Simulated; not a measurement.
# ThPd2Ge2, r2SCAN: a self-consistent calculation at fixed positions

Program: an electronic-structure code (development build), plane waves with its own PAW datasets. The cell matches entry 1539345 of the Crystallography Open Database, at 0.998 times its volume per atom.

## Input

Lengths are in Å, energies in eV and positions fractional. Keys for the starting density, mixing and convergence are left out.

```yaml
crystal:
  lattice:
    - [0.0, 4.29185, 0.0]
    - [4.29185, 0.0, 0.0]
    - [2.145925, 2.145925, -5.048294]
  atoms:
    - { symbol: Th, position: [0.0, 0.0, 0.0] }
    - { symbol: Pd, position: [0.75, 0.25, 0.5] }
    - { symbol: Pd, position: [0.25, 0.75, 0.5] }
    - { symbol: Ge, position: [0.375, 0.375, 0.25] }
    - { symbol: Ge, position: [0.625, 0.625, 0.75] }
kpoints:
  mp_grid: { grid: [5, 5, 4], shift: [0.0, 0.0, 0.5] }
magnetization:
  spin_polarized: false
scf:
  occupations: { method: gaussian, width: 0.0628 }
  lower_state_search: "off"
hamiltonian:
  pseudopotentials: { kind: paw }
  xc: r2scan
basis:
  ecutwfc: 500
```

## Result

- Free energy: -35825.9832 eV per cell, -7165.1966 eV per atom (its zero depends on the PAW datasets)
- Energy extrapolated to zero smearing: -35825.9799 eV per cell
- Valence electrons: 76
- k-points at the start of the run: 30
- Spin: not polarised

Electrons near each atom are the smooth valence density's integral over a sphere (radii in Å: Th 1.40, Pd 1.40, Ge 1.40). The spheres may overlap, only waves up to 11 Å⁻¹ are summed, and the values aren't ionic charges.

| Atom | Electrons |
|---|---|
| Th 1 | 8.45 |
| Pd 2 | 17.59 |
| Pd 3 | 17.59 |
| Ge 4 | 13.35 |
| Ge 5 | 13.35 |

Long-wave Fourier components of the smooth valence density, as its integral over the cell times exp(-iG·r), in electrons:

| h k l | d, Å | Re | Im |
|---|---|---|---|
| 0 0 1 | 5.048 | -22.9 | 0.00 |
| 0 1 0 | 3.950 | -9.79 | 0.00 |
| 0 1 1 | 3.950 | -9.79 | 0.00 |
| 1 0 0 | 3.950 | -9.79 | 0.00 |
| 1 0 1 | 3.950 | -9.79 | 0.00 |
| 1 1 1 | 3.035 | -0.33 | 0.00 |
| 1 -1 0 | 3.035 | -0.34 | 0.00 |
| 0 1 2 | 2.648 | 15.5 | 0.00 |
| 0 1 -1 | 2.648 | 15.5 | 0.00 |
| 1 0 2 | 2.648 | 15.5 | 0.00 |
| 1 0 -1 | 2.648 | 15.5 | 0.00 |
| 1 1 0 | 2.601 | 23.2 | 0.00 |
| 1 1 2 | 2.601 | 23.2 | 0.00 |
| 1 -1 1 | 2.601 | 23.2 | 0.00 |

This state isn't known to be the ground state.
